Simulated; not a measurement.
# Ce2O6B2, PBE: a self-consistent calculation at fixed positions

Program: an electronic-structure code (development build), plane waves with its own PAW datasets. The cell is strained, with displaced atoms. It was generated, and needn't be a real material.

## Input

Lengths are in Å, energies in eV and positions fractional. Keys for the starting density, mixing and convergence are left out.

```yaml
crystal:
  lattice:
    - [6.423773, -0.001736, -0.000303]
    - [-0.001393, 5.161087, -0.002385]
    - [-1.26836, -0.001515, 4.016487]
  atoms:
    - { symbol: Ce, position: [0.783577, 0.233896, 0.612905] }
    - { symbol: Ce, position: [0.217976, 0.764257, 0.384174] }
    - { symbol: O, position: [0.382191, 0.265595, 0.326515] }
    - { symbol: O, position: [0.632051, 0.775189, 0.702343] }
    - { symbol: B, position: [0.224937, 0.26629, 0.984691] }
    - { symbol: B, position: [0.784652, 0.758739, 0.990215] }
    - { symbol: O, position: [0.16215, 0.039566, 0.808489] }
    - { symbol: O, position: [0.839636, 0.519842, 0.1145] }
    - { symbol: O, position: [0.826204, 0.016761, 0.139503] }
    - { symbol: O, position: [0.156527, 0.484483, 0.869988] }
kpoints:
  mp_grid: { grid: [3, 4, 5], shift: [0.0, 0.5, 0.0] }
magnetization:
  spin_polarized: false
scf:
  occupations: { method: fermi_dirac }
  lower_state_search: "off"
hamiltonian:
  pseudopotentials: { kind: paw }
  xc: pbe
basis:
  ecutwfc: 420
```

## Result

- Free energy: -16880.5702 eV per cell, -1688.0570 eV per atom (its zero depends on the PAW datasets)
- Energy extrapolated to zero smearing: -16880.2540 eV per cell
- Valence electrons: 66
- k-points at the start of the run: 30
- Spin: not polarised

Electrons near each atom are the smooth valence density's integral over a sphere (radii in Å: Ce 1.40, O 0.95, B 1.15). The spheres may overlap, only waves up to 11 Å⁻¹ are summed, and the values aren't ionic charges.

| Atom | Electrons |
|---|---|
| Ce 1 | 9.25 |
| Ce 2 | 9.20 |
| O 3 | 5.74 |
| O 4 | 5.90 |
| B 5 | 5.59 |
| B 6 | 5.53 |
| O 7 | 5.87 |
| O 8 | 5.88 |
| O 9 | 5.82 |
| O 10 | 5.99 |

Long-wave Fourier components of the smooth valence density, as its integral over the cell times exp(-iG·r), in electrons:

| h k l | d, Å | Re | Im |
|---|---|---|---|
| 1 0 0 | 6.125 | 8.32 | 0.62 |
| 0 1 0 | 5.161 | 1.67 | -1.87 |
| 0 0 1 | 4.016 | 1.98 | 1.75 |
| 1 -1 0 | 3.948 | -1.25 | 1.99 |
| 1 0 -1 | 3.948 | 9.51 | 1.04 |
| 1 1 0 | 3.945 | 0.16 | 1.06 |
| 0 1 -1 | 3.171 | -2.40 | -1.21 |
| 0 1 1 | 3.168 | -3.44 | 1.76 |
| 1 1 -1 | 3.136 | -18.2 | 2.39 |
| 1 -1 -1 | 3.135 | 14.1 | 0.14 |
| 2 0 0 | 3.063 | -19.5 | -0.29 |
| 1 0 1 | 2.973 | 7.44 | 2.78 |
| 2 0 -1 | 2.891 | -19.1 | 1.14 |
| 2 -1 0 | 2.635 | -10.6 | -0.95 |

This state isn't known to be the ground state.
